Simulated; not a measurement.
# NNb, B3LYP: a self-consistent calculation at fixed positions

Program: an electronic-structure code (development build), plane waves with its own PAW datasets. The cell is a crystal's, with a point defect. It was generated, and needn't be a real material.

## Input

Lengths are in Å, energies in eV and positions fractional. Keys for the starting density, mixing and convergence are left out.

```yaml
crystal:
  lattice:
    - [1.456957, 2.524953, 0.022419]
    - [-1.357465, 2.467511, 0.025533]
    - [-0.002955, 0.026272, 2.683834]
  atoms:
    - { symbol: "N", position: [0.271621, 0.360327, 0.572224] }
    - { symbol: Nb, position: [0.036034, 0.971296, 0.979212], spin: 1.0 }
kpoints:
  mp_grid: { grid: [4, 5, 4], shift: [0, 0, 0] }
magnetization:
  spin_polarized: true
scf:
  occupations: { method: fermi_dirac, width: 0.0527 }
hamiltonian:
  pseudopotentials: { kind: paw }
  xc: b3lyp
basis:
  ecutwfc: 420
```

## Result

The hybrid ran on the mesh above. Its free energy and density were then corrected to a 7×7×7 mesh, by adding the change that a BLYP run showed between the two meshes.

- Free energy: -4949.2601 eV per cell, -2474.6300 eV per atom (its zero depends on the PAW datasets)
- Valence electrons: 18
- k-points at the start of the run: 42
- Spin: collinear
- Total spin moment of the cell: about 0.0 μB

Electrons near each atom are the smooth valence density's integral over a sphere (radii in Å: N 1.02, Nb 1.40). The spheres may overlap, only waves up to 11 Å⁻¹ are summed, and the values aren't ionic charges. The spin moments are the program's own, from other spheres that don't overlap.

| Atom | Electrons | Spin moment, μB |
|---|---|---|
| N 1 | 5.45 | 0.00 |
| Nb 2 | 12.67 | 0.01 |

Long-wave Fourier components of the smooth valence density, as its integral over the cell times exp(-iG·r), in electrons:

| h k l | d, Å | Re | Im |
|---|---|---|---|
| 0 0 1 | 2.683 | 3.17 | 2.20 |
| 1 1 0 | 2.494 | 3.43 | 1.88 |
| 1 0 0 | 2.494 | 4.92 | -4.09 |
| 0 1 0 | 2.409 | 3.23 | -1.20 |
| 1 1 1 | 1.845 | 3.65 | -1.58 |
| 1 0 1 | 1.833 | 4.12 | 1.25 |
| 1 0 -1 | 1.820 | 2.23 | 0.73 |
| 1 1 -1 | 1.810 | 4.63 | -1.18 |
| 0 1 1 | 1.803 | 4.43 | 1.62 |
| 0 1 -1 | 1.782 | 3.26 | 1.87 |
| 2 1 0 | 1.457 | 2.46 | 0.16 |
| 1 2 0 | 1.407 | 2.29 | 0.22 |
| 1 -1 0 | 1.406 | 2.12 | -0.06 |
| 0 0 2 | 1.342 | 1.63 | -0.31 |

This state isn't known to be the ground state.
